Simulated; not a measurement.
# C2Li2, r2SCAN: a self-consistent calculation at fixed positions

Program: an electronic-structure code (development build), plane waves with its own PAW datasets. The cell matches entry 1521871 of the Crystallography Open Database, at 0.988 times its volume per atom.

## Input

Lengths are in Å, energies in eV and positions fractional. Keys for the starting density, mixing and convergence are left out.

```yaml
crystal:
  lattice:
    - [-1.818338, 2.405464, 2.705798]
    - [3.636675, 0.0, 0.0]
    - [1.818338, 2.405464, -2.705798]
  atoms:
    - { symbol: C, position: [0.1269, 0.0, 0.1269] }
    - { symbol: C, position: [0.8731, 0.0, 0.8731] }
    - { symbol: Li, position: [0.736, 0.236, 0.264] }
    - { symbol: Li, position: [0.264, 0.764, 0.736] }
kpoints:
  mp_grid: { grid: [5, 6, 5], shift: [0.5, 0.5, 0.5] }
magnetization:
  spin_polarized: false
scf:
  occupations: { method: methfessel_paxton, width: 0.0368 }
  lower_state_search: "off"
hamiltonian:
  pseudopotentials: { kind: paw }
  xc: r2scan
basis:
  ecutwfc: 500
```

## Result

- Free energy: -913.8776 eV per cell, -228.4694 eV per atom (its zero depends on the PAW datasets)
- Energy extrapolated to zero smearing: -913.8776 eV per cell
- Valence electrons: 14
- k-points at the start of the run: 45
- Spin: not polarised

Electrons near each atom are the smooth valence density's integral over a sphere (radii in Å: C 1.06, Li 1.40). The spheres may overlap, only waves up to 11 Å⁻¹ are summed, and the values aren't ionic charges.

| Atom | Electrons |
|---|---|
| C 1 | 4.34 |
| C 2 | 4.34 |
| Li 3 | 2.93 |
| Li 4 | 2.93 |

Long-wave Fourier components of the smooth valence density, as its integral over the cell times exp(-iG·r), in electrons:

| h k l | d, Å | Re | Im |
|---|---|---|---|
| 0 0 1 | 3.595 | 3.51 | 0.00 |
| 1 0 0 | 3.595 | 3.51 | 0.00 |
| 0 1 0 | 3.018 | 5.26 | 0.00 |
| 1 -1 -1 | 3.018 | 5.26 | 0.00 |
| 0 1 1 | 2.901 | -0.51 | 0.00 |
| 1 -1 0 | 2.901 | -0.51 | 0.00 |
| 1 0 -1 | 2.706 | 0.85 | 0.00 |
| 1 0 1 | 2.405 | 3.22 | 0.00 |
| 0 1 -1 | 1.979 | 4.58 | 0.00 |
| 1 1 0 | 1.979 | 4.58 | 0.00 |
| 1 -1 -2 | 1.979 | 4.58 | 0.00 |
| 2 -1 -1 | 1.979 | 4.58 | 0.00 |
| 0 1 2 | 1.881 | 0.25 | 0.00 |
| 1 1 1 | 1.881 | 0.25 | 0.00 |

This state isn't known to be the ground state.
